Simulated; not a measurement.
# Fe4Yb4Ge4, PBE: a self-consistent calculation at fixed positions

Program: an electronic-structure code (development build), plane waves with its own PAW datasets. The cell is strained, with displaced atoms. It was generated, and needn't be a real material.

## Input

Lengths are in Å, energies in eV and positions fractional. Keys for the starting density, mixing and convergence are left out.

```yaml
crystal:
  lattice:
    - [1.22757, 1.95449, 5.237417]
    - [5.148672, -1.877259, 0.026098]
    - [0.058058, 7.666777, 0.042273]
  atoms:
    - { symbol: Fe, position: [0.600126, 0.815007, 0.818346] }
    - { symbol: Fe, position: [0.591985, 0.797234, 0.304521] }
    - { symbol: Fe, position: [0.415396, 0.187714, 0.693691] }
    - { symbol: Fe, position: [0.409935, 0.19859, 0.193285] }
    - { symbol: Yb, position: [0.204499, 0.67316, 0.121311] }
    - { symbol: Yb, position: [0.221043, 0.650092, 0.600095] }
    - { symbol: Yb, position: [0.774113, 0.32942, 0.391173] }
    - { symbol: Yb, position: [0.769603, 0.348953, 0.894068] }
    - { symbol: Ge, position: [0.184694, 0.121357, 0.979298] }
    - { symbol: Ge, position: [0.196729, 0.097625, 0.47345] }
    - { symbol: Ge, position: [0.802533, 0.879017, 0.524229] }
    - { symbol: Ge, position: [0.822428, 0.891473, 0.018693] }
kpoints:
  mp_grid: { grid: [4, 4, 3], shift: [0.5, 0.5, 0.5] }
magnetization:
  spin_polarized: false
scf:
  occupations: { method: fermi_dirac }
  lower_state_search: "off"
hamiltonian:
  pseudopotentials: { kind: paw }
  xc: pbe
basis:
  ecutwfc: 420
```

## Result

- Free energy: -90283.8015 eV per cell, -7523.6501 eV per atom (its zero depends on the PAW datasets)
- Energy extrapolated to zero smearing: -90283.3754 eV per cell
- Valence electrons: 216
- k-points at the start of the run: 24
- Spin: not polarised

Electrons near each atom are the smooth valence density's integral over a sphere (radii in Å: Fe 1.40, Yb 1.40, Ge 1.40). The spheres may overlap, only waves up to 11 Å⁻¹ are summed, and the values aren't ionic charges.

| Atom | Electrons |
|---|---|
| Fe 1 | 15.90 |
| Fe 2 | 15.86 |
| Fe 3 | 15.89 |
| Fe 4 | 15.84 |
| Yb 5 | 22.16 |
| Yb 6 | 22.15 |
| Yb 7 | 22.15 |
| Yb 8 | 22.14 |
| Ge 9 | 13.41 |
| Ge 10 | 13.42 |
| Ge 11 | 13.48 |
| Ge 12 | 13.47 |

Long-wave Fourier components of the smooth valence density, as its integral over the cell times exp(-iG·r), in electrons:

| h k l | d, Å | Re | Im |
|---|---|---|---|
| 0 0 1 | 6.611 | -0.26 | -3.05 |
| 1 0 1 | 5.252 | -0.77 | 1.08 |
| 1 0 0 | 5.218 | -14.3 | 1.89 |
| 0 1 -1 | 5.070 | -0.60 | -0.91 |
| 0 1 0 | 5.021 | 12.8 | 0.75 |
| 1 1 0 | 4.130 | -0.52 | 3.55 |
| 1 -1 1 | 3.778 | 2.05 | -1.32 |
| 1 1 -1 | 3.509 | -0.80 | 2.38 |
| 1 0 2 | 3.502 | -27.6 | -2.27 |
| 1 1 1 | 3.497 | -1.82 | -5.41 |
| 1 0 -1 | 3.472 | 4.71 | 3.99 |
| 0 1 -2 | 3.452 | -24.7 | -0.55 |
| 0 1 1 | 3.406 | 2.75 | -0.58 |
| 0 0 2 | 3.306 | 17.2 | 1.59 |

This state isn't known to be the ground state.
